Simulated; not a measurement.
# C2N2Br2H10, PBE: a self-consistent calculation at fixed positions

Program: an electronic-structure code (development build), plane waves with its own PAW datasets. The cell is strained, with displaced atoms. It was generated, and needn't be a real material.

## Input

Lengths are in Å, energies in eV and positions fractional. Keys for the starting density, mixing and convergence are left out.

```yaml
crystal:
  lattice:
    - [0.152052, 4.695513, -0.111275]
    - [7.468129, -2.105869, 0.275699]
    - [0.804623, 0.140563, -4.682672]
  atoms:
    - { symbol: C, position: [0.477781, 0.943729, 0.64434] }
    - { symbol: C, position: [0.531405, 0.053625, 0.361387] }
    - { symbol: "N", position: [0.371055, 0.748303, 0.629898] }
    - { symbol: "N", position: [0.625828, 0.254487, 0.359812] }
    - { symbol: Br, position: [0.16103, 0.303289, 0.827938] }
    - { symbol: Br, position: [0.852727, 0.700395, 0.178983] }
    - { symbol: H, position: [0.638899, 0.960331, 0.759879] }
    - { symbol: H, position: [0.690542, 0.040761, 0.251232] }
    - { symbol: H, position: [0.339063, 0.041588, 0.242043] }
    - { symbol: H, position: [0.31424, 0.966426, 0.744549] }
    - { symbol: H, position: [0.334703, 0.674731, 0.853755] }
    - { symbol: H, position: [0.665652, 0.326959, 0.163722] }
    - { symbol: H, position: [0.533831, 0.713323, 0.53057] }
    - { symbol: H, position: [0.804866, 0.285952, 0.473255] }
    - { symbol: H, position: [0.478361, 0.28856, 0.473335] }
    - { symbol: H, position: [0.193078, 0.711108, 0.540267] }
kpoints:
  mp_grid: { grid: [4, 3, 4], shift: [0.0, 0.5, 0.0] }
magnetization:
  spin_polarized: false
scf:
  occupations: { method: fermi_dirac }
  lower_state_search: "off"
hamiltonian:
  pseudopotentials: { kind: paw }
  xc: pbe
basis:
  ecutwfc: 420
```

## Result

- Free energy: -6998.1945 eV per cell, -437.3872 eV per atom (its zero depends on the PAW datasets)
- Energy extrapolated to zero smearing: -6998.1945 eV per cell
- Valence electrons: 42
- k-points at the start of the run: 26
- Spin: not polarised

Electrons near each atom are the smooth valence density's integral over a sphere (radii in Å: C 1.06, N 1.02, Br 1.40, H 0.66). The spheres may overlap, only waves up to 11 Å⁻¹ are summed, and the values aren't ionic charges.

| Atom | Electrons |
|---|---|
| C 1 | 5.08 |
| C 2 | 4.92 |
| N 3 | 5.67 |
| N 4 | 5.72 |
| Br 5 | 6.11 |
| Br 6 | 6.11 |
| H 7 | 1.08 |
| H 8 | 1.14 |
| H 9 | 0.88 |
| H 10 | 1.10 |
| H 11 | 0.75 |
| H 12 | 0.94 |
| H 13 | 1.03 |
| H 14 | 0.94 |
| H 15 | 1.08 |
| H 16 | 1.07 |

Long-wave Fourier components of the smooth valence density, as its integral over the cell times exp(-iG·r), in electrons:

| h k l | d, Å | Re | Im |
|---|---|---|---|
| 0 1 0 | 7.464 | 4.61 | 0.05 |
| 0 0 1 | 4.700 | -7.03 | -0.18 |
| 1 0 0 | 4.542 | -9.64 | -0.12 |
| 1 -1 0 | 4.399 | -9.21 | -0.14 |
| 0 1 1 | 4.251 | -6.57 | -0.21 |
| 0 1 -1 | 3.750 | -1.52 | -0.32 |
| 0 2 0 | 3.732 | -10.2 | 0.30 |
| 1 1 0 | 3.510 | -5.47 | 0.44 |
| 1 0 1 | 3.425 | 20.2 | -0.50 |
| 1 -2 0 | 3.319 | -4.78 | 0.42 |
| 1 -1 1 | 3.222 | -1.76 | -0.03 |
| 1 -1 -1 | 3.202 | 18.7 | -0.05 |
| 0 2 1 | 3.142 | -4.20 | 0.31 |
| 1 0 -1 | 3.128 | -1.96 | 0.06 |

This state isn't known to be the ground state.
